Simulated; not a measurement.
# BiAgCs2Br6, a composed functional: a self-consistent calculation at fixed positions

Program: an electronic-structure code (development build), plane waves with its own PAW datasets. The cell is a slab in vacuum. It was generated, and needn't be a real material.

## Input

Lengths are in Å, energies in eV and positions fractional. Keys for the starting density, mixing and convergence are left out.

```yaml
crystal:
  lattice:
    - [7.971179, 0.0, 0.0]
    - [3.924332, -6.729214, 0.0]
    - [0.0, 0.0, 21.61139936]
  atoms:
    - { symbol: Bi, position: [0.207621, 0.1531, 0.52598522] }
    - { symbol: Ag, position: [0.574325, 0.545059, 0.39331095] }
    - { symbol: Cs, position: [0.544358, 0.51508, 0.58744671] }
    - { symbol: Cs, position: [0.863903, 0.871323, 0.46586028] }
    - { symbol: Br, position: [0.479316, 0.036079, 0.60473213] }
    - { symbol: Br, position: [0.024215, 0.01735, 0.60668905] }
    - { symbol: Br, position: [0.856978, 0.328512, 0.44382457] }
    - { symbol: Br, position: [0.328248, 0.34598, 0.44885752] }
    - { symbol: Br, position: [0.97423, 0.549569, 0.6044386] }
    - { symbol: Br, position: [0.354934, 0.91057, 0.47043593] }
kpoints:
  mp_grid: { grid: [3, 3, 1], shift: [0.5, 0.5, 0.0] }
magnetization:
  spin_polarized: false
scf:
  occupations: { method: fermi_dirac }
  lower_state_search: "off"
hamiltonian:
  pseudopotentials: { kind: paw }
  xc: { exchange: r2scan, correlation: pbesol }
efield:
  axis: 3
  dipole_correction: true
basis:
  ecutwfc: 500
```

## Result

- Free energy: -48230.6585 eV per cell, -4823.0658 eV per atom (its zero depends on the PAW datasets)
- Energy extrapolated to zero smearing: -48230.6571 eV per cell
- Valence electrons: 94
- k-points at the start of the run: 5
- Spin: not polarised

Electrons near each atom are the smooth valence density's integral over a sphere (radii in Å: Bi 1.40, Ag 1.40, Cs 1.40, Br 1.40). The spheres may overlap, only waves up to 11 Å⁻¹ are summed, and the values aren't ionic charges.

| Atom | Electrons |
|---|---|
| Bi 1 | 13.25 |
| Ag 2 | 18.00 |
| Cs 3 | 6.68 |
| Cs 4 | 6.68 |
| Br 5 | 6.17 |
| Br 6 | 6.11 |
| Br 7 | 6.28 |
| Br 8 | 6.16 |
| Br 9 | 6.10 |
| Br 10 | 6.81 |

Long-wave Fourier components of the smooth valence density, as its integral over the cell times exp(-iG·r), in electrons:

| h k l | d, Å | Re | Im |
|---|---|---|---|
| 0 0 1 | 21.611 | -81.5 | 0.49 |
| 0 0 2 | 10.806 | 49.8 | 0.70 |
| 0 0 3 | 7.204 | -13.4 | -3.54 |
| 1 0 0 | 6.886 | -10.6 | -3.39 |
| 1 1 0 | 6.831 | 2.97 | -23.3 |
| 0 1 0 | 6.729 | -6.76 | -7.35 |
| 1 0 1 | 6.561 | 14.3 | 14.8 |
| 1 0 -1 | 6.561 | 1.42 | -4.79 |
| 1 1 1 | 6.513 | -4.95 | 10.8 |
| 1 1 -1 | 6.513 | 3.42 | 29.2 |
| 0 1 1 | 6.425 | 5.98 | 19.4 |
| 0 1 -1 | 6.425 | 0.95 | -3.95 |
| 1 0 2 | 5.807 | -11.2 | -23.5 |
| 1 0 -2 | 5.807 | 9.67 | 5.67 |

This state isn't known to be the ground state.
